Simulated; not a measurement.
# O2Er2SeGa2F6, a composed functional +U: a self-consistent calculation at fixed positions

Program: an electronic-structure code (development build), plane waves with its own PAW datasets. The cell is a stack of two films. It was generated, and needn't be a real material.

## Input

Lengths are in Å, energies in eV and positions fractional. Keys for the starting density, mixing and convergence are left out.

```yaml
crystal:
  lattice:
    - [4.403423, 0.000776, -0.083221]
    - [-2.202403, -3.88945, 0.020672]
    - [-0.210849, 0.059501, 11.199707]
  symmetry: { detect: false, time_reversal: true }
  atoms:
    - { symbol: O, position: [0.519316, 0.345382, 0.049895] }
    - { symbol: O, position: [0.164393, 0.649855, 0.373415] }
    - { symbol: Er, position: [0.517906, 0.32562, 0.343282] }
    - { symbol: Er, position: [0.172292, 0.676128, 0.089539] }
    - { symbol: Se, position: [0.850994, 0.992258, 0.227167] }
    - { symbol: Ga, position: [0.062017, 0.194275, 0.615956] }
    - { symbol: Ga, position: [0.356643, 0.798667, 0.874204] }
    - { symbol: F, position: [0.637823, 0.940828, 0.698121] }
    - { symbol: F, position: [0.160971, 0.059302, 0.803986] }
    - { symbol: F, position: [0.952653, 0.855326, 0.498455] }
    - { symbol: F, position: [0.448188, 0.36363, 0.552458] }
    - { symbol: F, position: [0.569736, 0.649823, 0.948153] }
    - { symbol: F, position: [0.091156, 0.49591, 0.749105] }
kpoints:
  mp_grid: { grid: [5, 5, 2], shift: [0.0, 0.0, 0.5] }
magnetization:
  spin_polarized: false
scf:
  occupations: { method: fermi_dirac }
hamiltonian:
  pseudopotentials: { kind: paw }
  xc:
    exchange: { pbe: { weight: 1.0, kappa: 1.189, mu: 0.119 } }
    correlation: pbesol
  hubbard:
    projectors: all-electron-ortho-atomic
    sites: [{ species: Er, l: f, u: 3.91, j: 0.57 }]
basis:
  ecutwfc: 420
```

## Result

- Free energy: -42764.0063 eV per cell, -3289.5389 eV per atom (its zero depends on the PAW datasets)
- Energy extrapolated to zero smearing: -42763.8781 eV per cell
- Valence electrons: 140
- k-points at the start of the run: 25
- Spin: not polarised

Electrons near each atom are the smooth valence density's integral over a sphere (radii in Å: O 0.95, Er 1.40, Se 1.40, Ga 1.40, F 0.96). The spheres may overlap, only waves up to 11 Å⁻¹ are summed, and the values aren't ionic charges.

| Atom | Electrons |
|---|---|
| O 1 | 5.46 |
| O 2 | 5.41 |
| Er 3 | 19.84 |
| Er 4 | 19.99 |
| Se 5 | 15.10 |
| Ga 6 | 13.15 |
| Ga 7 | 13.55 |
| F 8 | 6.69 |
| F 9 | 6.68 |
| F 10 | 6.68 |
| F 11 | 6.81 |
| F 12 | 6.86 |
| F 13 | 6.74 |

Eigenvalues of the Hubbard occupation matrices (for one spin):

- Er 3 4f: 0.03 0.77 0.99 0.99 1.00 1.00 1.00
- Er 4 4f: 0.02 0.87 0.95 0.99 1.00 1.00 1.00

Long-wave Fourier components of the smooth valence density, as its integral over the cell times exp(-iG·r), in electrons:

| h k l | d, Å | Re | Im |
|---|---|---|---|
| 0 0 1 | 11.193 | 2.45 | -8.78 |
| 0 0 2 | 5.597 | -7.28 | -1.17 |
| 0 1 0 | 3.889 | -0.30 | 5.88 |
| 1 -1 0 | 3.831 | 5.13 | 2.50 |
| 1 0 0 | 3.829 | -1.74 | -19.5 |
| 0 0 3 | 3.731 | 8.23 | -3.53 |
| 0 1 -1 | 3.686 | -1.89 | 22.2 |
| 1 0 -1 | 3.666 | -16.4 | -15.8 |
| 0 1 1 | 3.661 | -6.92 | 37.0 |
| 1 -1 -1 | 3.656 | -7.25 | 9.88 |
| 1 -1 1 | 3.595 | -40.9 | 5.83 |
| 1 0 1 | 3.582 | 7.80 | -7.22 |
| 1 0 -2 | 3.218 | -7.60 | 17.1 |
| 0 1 -2 | 3.210 | -15.9 | 15.7 |

This state isn't known to be the ground state.
